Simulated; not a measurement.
# Bi2Al2Si2S8, r2SCAN: a self-consistent calculation at fixed positions

Program: an electronic-structure code (development build), plane waves with its own PAW datasets. The cell is a known structure type with other elements put in, at an estimated volume. It was generated, and needn't be a real material.

## Input

Lengths are in Å, energies in eV and positions fractional. Keys for the starting density, mixing and convergence are left out.

```yaml
crystal:
  lattice:
    - [5.856631, 0.0, 0.0]
    - [-2.928315, 5.071992, 0.0]
    - [0.0, 0.0, 9.876194]
  atoms:
    - { symbol: Bi, position: [0.0, 0.0, 0.25] }
    - { symbol: Bi, position: [0.0, 0.0, 0.75] }
    - { symbol: Al, position: [0.33333, 0.66667, 0.061] }
    - { symbol: Al, position: [0.66666, 0.33333, 0.561] }
    - { symbol: Si, position: [0.33333, 0.66667, 0.443] }
    - { symbol: Si, position: [0.66666, 0.33333, 0.943] }
    - { symbol: S, position: [0.33333, 0.66667, 0.241] }
    - { symbol: S, position: [0.66666, 0.33333, 0.741] }
    - { symbol: S, position: [0.6027, 0.0119, 0.997] }
    - { symbol: S, position: [0.5908, 0.6027, 0.497] }
    - { symbol: S, position: [0.9881, 0.5908, 0.997] }
    - { symbol: S, position: [0.3973, 0.9881, 0.497] }
    - { symbol: S, position: [0.4092, 0.3973, 0.997] }
    - { symbol: S, position: [0.0119, 0.4092, 0.497] }
kpoints:
  mp_grid: { grid: [4, 4, 2], shift: [0.0, 0.0, 0.0] }
magnetization:
  spin_polarized: false
scf:
  occupations: { method: fermi_dirac }
  lower_state_search: "off"
hamiltonian:
  pseudopotentials: { kind: paw }
  xc: r2scan
basis:
  ecutwfc: 500
```

## Result

- Free energy: -34414.2362 eV per cell, -2458.1597 eV per atom (its zero depends on the PAW datasets)
- Energy extrapolated to zero smearing: -34414.1009 eV per cell
- Valence electrons: 92
- k-points at the start of the run: 8
- Spin: not polarised

Electrons near each atom are the smooth valence density's integral over a sphere (radii in Å: Bi 1.40, Al 1.40, Si 1.40, S 1.32). The spheres may overlap, only waves up to 11 Å⁻¹ are summed, and the values aren't ionic charges.

| Atom | Electrons |
|---|---|
| Bi 1 | 12.57 |
| Bi 2 | 12.57 |
| Al 3 | 4.63 |
| Al 4 | 4.63 |
| Si 5 | 6.09 |
| Si 6 | 6.09 |
| S 7 | 5.93 |
| S 8 | 5.93 |
| S 9 | 6.00 |
| S 10 | 6.00 |
| S 11 | 6.00 |
| S 12 | 6.00 |
| S 13 | 6.00 |
| S 14 | 6.00 |

Long-wave Fourier components of the smooth valence density, as its integral over the cell times exp(-iG·r), in electrons:

| h k l | d, Å | Re | Im |
|---|---|---|---|
| 1 0 0 | 5.072 | 8.40 | 0.00 |
| 0 1 0 | 5.072 | 8.40 | 0.00 |
| 1 -1 0 | 5.072 | 8.40 | 0.00 |
| 0 0 2 | 4.938 | 0.95 | 0.88 |
| 0 1 1 | 4.512 | 9.56 | -2.04 |
| 0 1 -1 | 4.512 | -9.56 | -2.04 |
| 1 0 1 | 4.512 | -9.56 | 2.04 |
| 1 0 -1 | 4.512 | 9.56 | 2.04 |
| 1 -1 1 | 4.512 | 9.56 | -2.04 |
| 1 -1 -1 | 4.512 | -9.56 | -2.04 |
| 0 1 2 | 3.538 | -21.1 | -0.11 |
| 0 1 -2 | 3.538 | -21.1 | 0.11 |
| 1 0 2 | 3.538 | -21.1 | -0.11 |
| 1 0 -2 | 3.538 | -21.1 | 0.11 |

This state isn't known to be the ground state.
